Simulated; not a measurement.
# YbP2Ni2, r2SCAN: a self-consistent calculation at fixed positions

Program: an electronic-structure code (development build), plane waves with its own PAW datasets. The cell is a slab in vacuum. It was generated, and needn't be a real material.

## Input

Lengths are in Å, energies in eV and positions fractional. Keys for the starting density, mixing and convergence are left out.

```yaml
crystal:
  lattice:
    - [5.826799, 0.0, 0.0]
    - [-2.966211, 4.597568, 0.0]
    - [0.0, 0.0, 18.3617382]
  atoms:
    - { symbol: Yb, position: [0.365907, 0.386623, 0.53602809] }
    - { symbol: P, position: [0.991823, 0.763845, 0.53579226] }
    - { symbol: P, position: [0.741012, 0.97751, 0.53708086] }
    - { symbol: Ni, position: [0.374184, 0.87562, 0.46291914] }
    - { symbol: Ni, position: [0.90073, 0.394505, 0.46870623] }
kpoints:
  mp_grid: { grid: [4, 4, 1], shift: [0.0, 0.0, 0.0] }
magnetization:
  spin_polarized: false
scf:
  occupations: { method: fermi_dirac, width: 0.0679 }
  lower_state_search: standard
hamiltonian:
  pseudopotentials: { kind: paw }
  xc: r2scan
efield:
  axis: 3
  dipole_correction: true
  amplitude: -0.131
basis:
  ecutwfc: 500
```

## Result

- Free energy: -27013.7901 eV per cell, -5402.7580 eV per atom (its zero depends on the PAW datasets)
- Energy extrapolated to zero smearing: -27013.7512 eV per cell
- Valence electrons: 70
- k-points at the start of the run: 10
- Spin: not polarised

Electrons near each atom are the smooth valence density's integral over a sphere (radii in Å: Yb 1.40, P 1.39, Ni 1.38). The spheres may overlap, only waves up to 11 Å⁻¹ are summed, and the values aren't ionic charges.

| Atom | Electrons |
|---|---|
| Yb 1 | 21.99 |
| P 2 | 4.63 |
| P 3 | 4.59 |
| Ni 4 | 17.46 |
| Ni 5 | 17.61 |

Long-wave Fourier components of the smooth valence density, as its integral over the cell times exp(-iG·r), in electrons:

| h k l | d, Å | Re | Im |
|---|---|---|---|
| 0 0 1 | 18.362 | -67.4 | -0.08 |
| 0 0 2 | 9.181 | 60.1 | 0.53 |
| 0 0 3 | 6.121 | -49.5 | -1.51 |
| 1 -1 0 | 4.947 | -11.4 | 3.14 |
| 1 0 0 | 4.896 | -8.30 | -13.3 |
| 1 -1 1 | 4.777 | 10.6 | 8.27 |
| 1 -1 -1 | 4.777 | 11.7 | -14.3 |
| 1 0 1 | 4.731 | 9.66 | 10.7 |
| 1 0 -1 | 4.731 | 6.34 | 15.1 |
| 0 1 0 | 4.598 | -12.6 | -7.62 |
| 0 0 4 | 4.590 | 37.0 | 2.97 |
| 0 1 1 | 4.460 | 15.0 | 4.93 |
| 0 1 -1 | 4.460 | 9.67 | 10.1 |
| 1 -1 2 | 4.355 | -9.40 | -18.8 |

This state isn't known to be the ground state.
